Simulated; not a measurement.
# F6CrHg, PBE with spin-orbit coupling: a self-consistent calculation at fixed positions

Program: an electronic-structure code (development build), plane waves with its own PAW datasets. The cell is strained, with displaced atoms. It was generated, and needn't be a real material.

## Input

Lengths are in Å, energies in eV and positions fractional. Keys for the starting density, mixing and convergence are left out.

```yaml
crystal:
  lattice:
    - [5.131918, -0.067998, 0.061506]
    - [-2.624847, 4.402362, 0.001111]
    - [0.096291, -2.878122, 4.666307]
  atoms:
    - { symbol: F, position: [0.23105, 0.840101, 0.787711] }
    - { symbol: F, position: [0.947355, 0.176549, 0.795232] }
    - { symbol: F, position: [0.604256, 0.538368, 0.787008] }
    - { symbol: F, position: [0.773594, 0.15958, 0.216313] }
    - { symbol: F, position: [0.076697, 0.825273, 0.204781] }
    - { symbol: F, position: [0.382517, 0.462945, 0.20169] }
    - { symbol: Cr, position: [0.013448, 0.020137, 0.996718] }
    - { symbol: Hg, position: [0.511322, 0.006638, 0.507914] }
kpoints:
  mp_grid: { grid: [4, 5, 4], shift: [0.5, 0.5, 0.0] }
magnetization:
  noncollinear: true
  spin_orbit: true
scf:
  occupations: { method: fermi_dirac }
hamiltonian:
  pseudopotentials: { kind: paw_fr }
  xc: pbe
total_charge: 1
basis:
  ecutwfc: 420
```

## Result

- Free energy: -22085.6821 eV per cell, -2760.7103 eV per atom (its zero depends on the PAW datasets)
- Energy extrapolated to zero smearing: -22085.5633 eV per cell
- Valence electrons: 75
- k-points at the start of the run: 40
- Spin: spinor wavefunctions, with every site's spin moment under 0.01 μB

Electrons near each atom are the smooth valence density's integral over a sphere (radii in Å: F 0.96, Cr 1.40, Hg 1.40). The spheres may overlap, only waves up to 11 Å⁻¹ are summed, and the values aren't ionic charges.

| Atom | Electrons |
|---|---|
| F 1 | 6.62 |
| F 2 | 6.64 |
| F 3 | 6.60 |
| F 4 | 6.62 |
| F 5 | 6.59 |
| F 6 | 6.64 |
| Cr 7 | 14.58 |
| Hg 8 | 18.29 |

Long-wave Fourier components of the smooth valence density, as its integral over the cell times exp(-iG·r), in electrons:

| h k l | d, Å | Re | Im |
|---|---|---|---|
| 0 0 1 | 4.686 | 4.96 | 1.08 |
| 1 -1 0 | 4.248 | -2.17 | 1.43 |
| 1 0 0 | 4.208 | -1.04 | -1.09 |
| 0 1 -1 | 4.153 | -2.39 | -1.39 |
| 1 -1 1 | 3.799 | 26.8 | 0.80 |
| 0 1 0 | 3.735 | 24.5 | -1.82 |
| 1 0 -1 | 3.666 | 25.5 | -1.80 |
| 1 0 1 | 2.778 | 20.7 | -2.85 |
| 1 -1 -1 | 2.746 | 19.9 | -0.29 |
| 0 1 -2 | 2.718 | 19.5 | -1.49 |
| 2 -1 0 | 2.565 | 4.38 | -1.08 |
| 1 -2 1 | 2.562 | 2.13 | 1.35 |
| 1 1 -1 | 2.503 | 6.48 | -2.21 |
| 1 -1 2 | 2.396 | -3.80 | 1.40 |

A later search on this cell and these settings reached a state 31 meV per atom lower, so the state above isn't the ground state.
